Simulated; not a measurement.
# Hg, r2SCAN: a self-consistent calculation at fixed positions

Program: an electronic-structure code (development build), plane waves with its own PAW datasets. The system is an isolated atom, molecule or cluster in a periodic box.

## Input

Lengths are in Å, energies in eV and positions fractional. Keys for the starting density, mixing and convergence are left out.

```yaml
crystal:
  lattice:
    - [11.156242, 0.0, 0.0]
    - [0.0, 10.837305, 0.0]
    - [0.0, 0.0, 9.129335]
  atoms:
    - { symbol: Hg, position: [0.544346, 0.510132, 0.397035] }
kpoints:
  mp_grid: { grid: [1, 1, 1], shift: [0.0, 0.0, 0.0] }
magnetization:
  spin_polarized: false
scf:
  occupations: { method: fermi_dirac }
  lower_state_search: "off"
hamiltonian:
  pseudopotentials: { kind: paw }
  xc: r2scan
basis:
  ecutwfc: 500
```

## Result

- Free energy: -13827.3594 eV per cell, -13827.3594 eV per atom (its zero depends on the PAW datasets)
- Energy extrapolated to zero smearing: -13827.3594 eV per cell
- Valence electrons: 20
- k-points at the start of the run: 1
- Spin: not polarised

Electrons near each atom are the smooth valence density's integral over a sphere (radii in Å: Hg 1.40). The spheres may overlap, only waves up to 11 Å⁻¹ are summed, and the values aren't ionic charges.

| Atom | Electrons |
|---|---|
| Hg 1 | 18.50 |

Long-wave Fourier components of the smooth valence density, as its integral over the cell times exp(-iG·r), in electrons:

| h k l | d, Å | Re | Im |
|---|---|---|---|
| 1 0 0 | 11.156 | -18.5 | 5.30 |
| 0 1 0 | 10.837 | -19.2 | 1.22 |
| 0 0 1 | 9.129 | -15.1 | -11.4 |
| 1 1 0 | 7.773 | 17.4 | -6.21 |
| 1 -1 0 | 7.773 | 18.1 | -3.95 |
| 1 0 1 | 7.065 | 17.0 | 6.56 |
| 1 0 -1 | 7.065 | 11.0 | -14.6 |
| 0 1 1 | 6.982 | 15.2 | 10.0 |
| 0 1 -1 | 6.982 | 13.8 | -11.9 |
| 1 1 1 | 5.919 | -16.7 | -5.26 |
| 1 1 -1 | 5.919 | -9.64 | 14.7 |
| 1 -1 1 | 5.919 | -15.9 | -7.35 |
| 1 -1 -1 | 5.919 | -11.4 | 13.3 |
| 2 0 0 | 5.578 | 14.7 | -9.14 |

This state isn't known to be the ground state.
